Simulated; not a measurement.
# KGdSe2, a composed functional: a self-consistent calculation at fixed positions

Program: an electronic-structure code (development build), plane waves with its own PAW datasets. The cell is a known structure type with other elements put in, at an estimated volume. It was generated, and needn't be a real material.

## Input

Lengths are in Å, energies in eV and positions fractional. Keys for the starting density, mixing and convergence are left out.

```yaml
crystal:
  lattice:
    - [2.102461, 3.641566, 0.0]
    - [-2.102461, 3.641566, 0.0]
    - [-2.102461, 1.213852, 7.674543]
  atoms:
    - { symbol: K, position: [0.0, 0.0, 0.0] }
    - { symbol: Gd, position: [0.5, 0.0, 0.5], spin: 7.0 }
    - { symbol: Se, position: [0.23407, 0.53186, 0.70221] }
    - { symbol: Se, position: [0.76593, 0.46814, 0.29779] }
kpoints:
  mp_grid: { grid: [3, 3, 1], shift: [0, 0, 0] }
magnetization:
  spin_polarized: true
scf:
  occupations: { method: fermi_dirac }
hamiltonian:
  pseudopotentials: { kind: paw }
  xc: { exchange: pbesol, correlation: pbesol, exx: { coeff: 0.217 } }
basis:
  ecutwfc: 420
```

## Result

The hybrid ran on the mesh above. Its free energy and density were then corrected to a 5×5×3 mesh, by adding the change that a PBEsol run showed between the two meshes.

- Free energy: -21657.2637 eV per cell, -5414.3159 eV per atom (its zero depends on the PAW datasets)
- Valence electrons: 59
- k-points at the start of the run: 4
- Spin: collinear
- Total spin moment of the cell: about 7.0 μB

Electrons near each atom are the smooth valence density's integral over a sphere (radii in Å: K 1.40, Gd 1.40, Se 1.40). The spheres may overlap, only waves up to 11 Å⁻¹ are summed, and the values aren't ionic charges. The spin moments are the program's own, from other spheres that don't overlap.

| Atom | Electrons | Spin moment, μB |
|---|---|---|
| K 1 | 7.82 | 0.00 |
| Gd 2 | 15.59 | 7.00 |
| Se 3 | 15.14 | -0.03 |
| Se 4 | 15.14 | -0.03 |

Long-wave Fourier components of the smooth valence density, as its integral over the cell times exp(-iG·r), in electrons:

| h k l | d, Å | Re | Im |
|---|---|---|---|
| 0 0 1 | 7.675 | -17.1 | 0.00 |
| 0 0 2 | 3.837 | -2.39 | 0.00 |
| 0 1 1 | 3.597 | -3.54 | 0.00 |
| 1 0 0 | 3.597 | -3.55 | 0.00 |
| 1 1 0 | 3.597 | -3.55 | 0.00 |
| 1 1 1 | 3.472 | -6.20 | 0.00 |
| 0 1 0 | 3.472 | -6.19 | 0.00 |
| 1 0 -1 | 3.472 | -6.20 | 0.00 |
| 0 1 2 | 3.077 | 36.3 | 0.00 |
| 1 0 1 | 3.077 | 36.3 | 0.00 |
| 1 1 -1 | 3.077 | 36.3 | 0.00 |
| 0 1 -1 | 2.856 | 5.05 | 0.00 |
| 1 0 -2 | 2.856 | 5.05 | 0.00 |
| 1 1 2 | 2.856 | 5.05 | 0.00 |

This state isn't known to be the ground state.
